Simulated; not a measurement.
# NaY, PBE: a self-consistent calculation at fixed positions

Program: an electronic-structure code (development build), plane waves with its own PAW datasets. The system is an isolated atom, molecule or cluster in a periodic box.

## Input

Lengths are in Å, energies in eV and positions fractional. Keys for the starting density, mixing and convergence are left out.

```yaml
crystal:
  lattice:
    - [10.424732, 0.0, 0.0]
    - [0.0, 6.735876, 0.0]
    - [0.0, 0.0, 6.237281]
  atoms:
    - { symbol: Na, position: [0.385326, 0.864569, 0.901505] }
    - { symbol: "Y", position: [0.993198, 0.918046, 0.759148] }
kpoints:
  mp_grid: { grid: [1, 1, 1], shift: [0.0, 0.0, 0.0] }
magnetization:
  spin_polarized: false
scf:
  occupations: { method: fermi_dirac }
  lower_state_search: "off"
hamiltonian:
  pseudopotentials: { kind: paw }
  xc: pbe
basis:
  ecutwfc: 420
```

## Result

- Free energy: -5331.2098 eV per cell, -2665.6049 eV per atom (its zero depends on the PAW datasets)
- Energy extrapolated to zero smearing: -5331.1042 eV per cell
- Valence electrons: 20
- k-points at the start of the run: 1
- Spin: not polarised

Electrons near each atom are the smooth valence density's integral over a sphere (radii in Å: Na 1.40, Y 1.40). The spheres may overlap, only waves up to 11 Å⁻¹ are summed, and the values aren't ionic charges.

| Atom | Electrons |
|---|---|
| Na 1 | 8.15 |
| Y 2 | 8.64 |

Long-wave Fourier components of the smooth valence density, as its integral over the cell times exp(-iG·r), in electrons:

| h k l | d, Å | Re | Im |
|---|---|---|---|
| 1 0 0 | 10.425 | 3.67 | -5.35 |
| 0 1 0 | 6.736 | 13.1 | 10.5 |
| 0 0 1 | 6.237 | 6.99 | 13.2 |
| 1 1 0 | 5.658 | 7.09 | -3.59 |
| 1 -1 0 | 5.658 | -0.53 | -2.88 |
| 1 0 1 | 5.352 | -1.47 | 0.37 |
| 1 0 -1 | 5.352 | -7.02 | -8.74 |
| 2 0 0 | 5.212 | 8.96 | 8.43 |
| 0 1 1 | 4.577 | -2.47 | 14.1 |
| 0 1 -1 | 4.577 | 11.3 | -4.42 |
| 1 1 1 | 4.191 | 1.10 | 0.09 |
| 1 1 -1 | 4.191 | -0.35 | -11.7 |
| 1 -1 1 | 4.191 | -2.93 | 2.36 |
| 1 -1 -1 | 4.191 | -8.26 | -1.26 |

This state isn't known to be the ground state.
